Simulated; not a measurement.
# N8, PBE: a self-consistent calculation at fixed positions

Program: an electronic-structure code (development build), plane waves with its own PAW datasets. The cell is strained, with displaced atoms. It was generated, and needn't be a real material.

## Input

Lengths are in Å, energies in eV and positions fractional. Keys for the starting density, mixing and convergence are left out.

```yaml
crystal:
  lattice:
    - [5.80933891, 0.07143189, 0.04290317]
    - [0.07143189, 5.84101337, 0.0242495]
    - [0.04290317, 0.0242495, 5.47623024]
  atoms:
    - { symbol: "N", position: [0.05515087, 0.05112949, 0.06125569] }
    - { symbol: "N", position: [0.44990441, 0.94667697, 0.55105692] }
    - { symbol: "N", position: [0.55490936, 0.4487567, 0.94919083] }
    - { symbol: "N", position: [0.94551359, 0.55946484, 0.44947341] }
    - { symbol: "N", position: [0.94573291, 0.9463518, 0.95314186] }
    - { symbol: "N", position: [0.55093188, 0.05050407, 0.44601862] }
    - { symbol: "N", position: [0.44260647, 0.5525055, 0.05404641] }
    - { symbol: "N", position: [0.05687164, 0.43930933, 0.55919089] }
kpoints:
  mp_grid: { grid: [3, 3, 4], shift: [0.0, 0.0, 0.0] }
magnetization:
  spin_polarized: false
scf:
  occupations: { method: cold, width: 0.0344 }
  lower_state_search: "off"
hamiltonian:
  pseudopotentials: { kind: paw }
  xc: pbe
basis:
  ecutwfc: 420
```

## Result

- Free energy: -3071.3237 eV per cell, -383.9155 eV per atom (its zero depends on the PAW datasets)
- Energy extrapolated to zero smearing: -3071.3237 eV per cell
- Valence electrons: 40
- k-points at the start of the run: 19
- Spin: not polarised

Electrons near each atom are the smooth valence density's integral over a sphere (radii in Å: N 1.02). The spheres may overlap, only waves up to 11 Å⁻¹ are summed, and the values aren't ionic charges.

| Atom | Electrons |
|---|---|
| N 1 | 5.60 |
| N 2 | 5.84 |
| N 3 | 5.73 |
| N 4 | 5.45 |
| N 5 | 5.60 |
| N 6 | 5.84 |
| N 7 | 5.73 |
| N 8 | 5.45 |

Long-wave Fourier components of the smooth valence density, as its integral over the cell times exp(-iG·r), in electrons:

| h k l | d, Å | Re | Im |
|---|---|---|---|
| 0 1 0 | 5.840 | 0.17 | 0.14 |
| 1 0 0 | 5.808 | -0.09 | -0.13 |
| 0 0 1 | 5.476 | 0.01 | -0.31 |
| 1 1 0 | 4.169 | -0.12 | 0.05 |
| 1 -1 0 | 4.068 | 0.23 | 0.14 |
| 1 0 1 | 4.014 | 0.07 | -0.01 |
| 0 1 1 | 4.011 | -0.13 | -0.46 |
| 0 1 -1 | 3.978 | -0.38 | 0.54 |
| 1 0 -1 | 3.954 | 0.20 | 0.00 |
| 1 1 1 | 3.344 | 23.6 | -0.29 |
| 1 1 -1 | 3.291 | 23.3 | 0.56 |
| 1 -1 1 | 3.273 | 22.7 | -0.49 |
| 1 -1 -1 | 3.258 | 23.0 | 0.27 |
| 0 2 0 | 2.920 | 19.4 | 0.16 |

This state isn't known to be the ground state.
